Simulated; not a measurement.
# Br2O2Pr2, PBE: a self-consistent calculation at fixed positions

Program: an electronic-structure code (development build), plane waves with its own PAW datasets. The cell is a known structure type with other elements put in, at an estimated volume. It was generated, and needn't be a real material.

## Input

Lengths are in Å, energies in eV and positions fractional. Keys for the starting density, mixing and convergence are left out.

```yaml
crystal:
  lattice:
    - [3.81167644, 0.0, 0.0]
    - [0.0, 4.24517999, 0.0]
    - [0.0, 0.0, 9.33997667]
  atoms:
    - { symbol: Br, position: [0.25, 0.25, 0.16758] }
    - { symbol: Br, position: [0.75, 0.75, 0.83242] }
    - { symbol: O, position: [0.75, 0.75, 0.4679] }
    - { symbol: O, position: [0.25, 0.25, 0.5321] }
    - { symbol: Pr, position: [0.75, 0.25, 0.39341] }
    - { symbol: Pr, position: [0.25, 0.75, 0.60659] }
kpoints:
  mp_grid: { grid: [5, 4, 2], shift: [0.0, 0.5, 0.5] }
magnetization:
  spin_polarized: true
scf:
  occupations: { method: fermi_dirac, width: 0.0289 }
hamiltonian:
  pseudopotentials: { kind: paw }
  xc: pbe
basis:
  ecutwfc: 420
```

## Result

- Free energy: -20581.2227 eV per cell, -3430.2038 eV per atom (its zero depends on the PAW datasets)
- Energy extrapolated to zero smearing: -20581.2119 eV per cell
- Valence electrons: 52
- k-points at the start of the run: 20 (the crystal's symmetry wasn't imposed)
- Spin: collinear
- Total spin moment of the cell: about 4.0 μB

Electrons near each atom are the smooth valence density's integral over a sphere (radii in Å: Br 1.40, O 0.95, Pr 1.40). The spheres may overlap, only waves up to 11 Å⁻¹ are summed, and the values aren't ionic charges. The spin moments are the program's own, from other spheres that don't overlap.

| Atom | Electrons | Spin moment, μB |
|---|---|---|
| Br 1 | 6.13 | -0.02 |
| Br 2 | 6.13 | -0.02 |
| O 3 | 5.77 | -0.04 |
| O 4 | 5.77 | -0.04 |
| Pr 5 | 10.68 | 1.83 |
| Pr 6 | 10.68 | 1.83 |

Long-wave Fourier components of the smooth valence density, as the integral over the cell of the density times exp(-iG·r), in electrons:

| h k l | d, Å | Re | Im |
|---|---|---|---|
| 0 0 1 | 9.340 | -23.3 | 0.00 |
| 0 0 2 | 4.670 | 9.04 | 0.00 |
| 0 1 1 | 3.865 | -14.6 | -0.01 |
| 0 1 -1 | 3.865 | 14.6 | 0.01 |
| 1 0 1 | 3.529 | 3.97 | 0.00 |
| 1 0 -1 | 3.529 | -3.97 | 0.00 |
| 0 1 2 | 3.141 | 2.88 | 0.01 |
| 0 1 -2 | 3.141 | -2.88 | -0.01 |
| 0 0 3 | 3.113 | -8.86 | 0.00 |
| 1 0 2 | 2.953 | -19.1 | 0.00 |
| 1 0 -2 | 2.953 | 19.1 | 0.00 |
| 1 1 0 | 2.836 | -3.42 | 0.00 |
| 1 -1 0 | 2.836 | 3.42 | 0.00 |
| 1 1 1 | 2.714 | -1.57 | 0.01 |

This state isn't known to be the ground state. An open f shell has many self-consistent states, and a run often ends in a higher one.
